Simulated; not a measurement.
# Ni2Se2, r2SCAN +U: a self-consistent calculation at fixed positions

Program: an electronic-structure code (development build), plane waves with its own PAW datasets. The cell is a known structure type with other elements put in, at an estimated volume. It was generated, and needn't be a real material.

## Input

Lengths are in Å, energies in eV and positions fractional. Keys for the starting density, mixing and convergence are left out.

```yaml
crystal:
  lattice:
    - [5.18458889, 2.59229444, 2.59229444]
    - [2.59229444, 5.18458889, 2.59229444]
    - [2.59229444, 2.59229444, 5.18458889]
  atoms:
    - { symbol: Ni, position: [0.0, 0.0, 0.0], spin: 2.0 }
    - { symbol: Ni, position: [0.5, 0.5, 0.5], spin: 2.0 }
    - { symbol: Se, position: [0.25, 0.25, 0.25] }
    - { symbol: Se, position: [0.75, 0.75, 0.75] }
kpoints:
  mp_grid: { grid: [6, 6, 6], shift: [0.5, 0.5, 0.5] }
magnetization:
  spin_polarized: true
scf:
  occupations: { method: fermi_dirac, width: 0.0263 }
hamiltonian:
  pseudopotentials: { kind: paw }
  xc: r2scan
  hubbard:
    projectors: all-electron-ortho-atomic
    sites: [{ species: Ni, l: d, u_eff: 1.96 }]
basis:
  ecutwfc: 500
```

## Result

- Free energy: -22646.9086 eV per cell, -5661.7272 eV per atom (its zero depends on the PAW datasets)
- Energy extrapolated to zero smearing: -22646.9086 eV per cell
- Valence electrons: 68
- k-points at the start of the run: 108 (the crystal's symmetry wasn't imposed)
- Spin: collinear
- Total spin moment of the cell: about 0.0 μB

Electrons near each atom are the smooth valence density's integral over a sphere (radii in Å: Ni 1.38, Se 1.40). The spheres may overlap, only waves up to 11 Å⁻¹ are summed, and the values aren't ionic charges. The spin moments are the program's own, from other spheres that don't overlap.

| Atom | Electrons | Spin moment, μB |
|---|---|---|
| Ni 1 | 17.19 | -1.39 |
| Ni 2 | 17.19 | 1.39 |
| Se 3 | 15.18 | 0.00 |
| Se 4 | 15.18 | 0.00 |

Long-wave Fourier components of the smooth valence density, as the integral over the cell of the density times exp(-iG·r), in electrons:

| h k l | d, Å | Re | Im |
|---|---|---|---|
| 0 1 1 | 2.993 | 5.18 | 0.00 |
| 1 0 1 | 2.993 | 5.18 | 0.00 |
| 1 1 0 | 2.993 | 5.18 | 0.00 |
| 2 2 2 | 2.993 | 5.19 | 0.00 |
| 1 1 2 | 2.592 | 44.6 | 0.00 |
| 1 2 1 | 2.592 | 44.6 | 0.00 |
| 2 1 1 | 2.592 | 44.6 | 0.00 |
| 0 1 -1 | 1.833 | 33.7 | 0.00 |
| 1 0 -1 | 1.833 | 33.7 | 0.00 |
| 1 -1 0 | 1.833 | 33.7 | 0.00 |
| 2 3 3 | 1.833 | 33.7 | 0.00 |
| 3 2 3 | 1.833 | 33.7 | 0.00 |
| 3 3 2 | 1.833 | 33.7 | 0.00 |
| 0 0 2 | 1.563 | 4.80 | 0.00 |

This state isn't known to be the ground state.
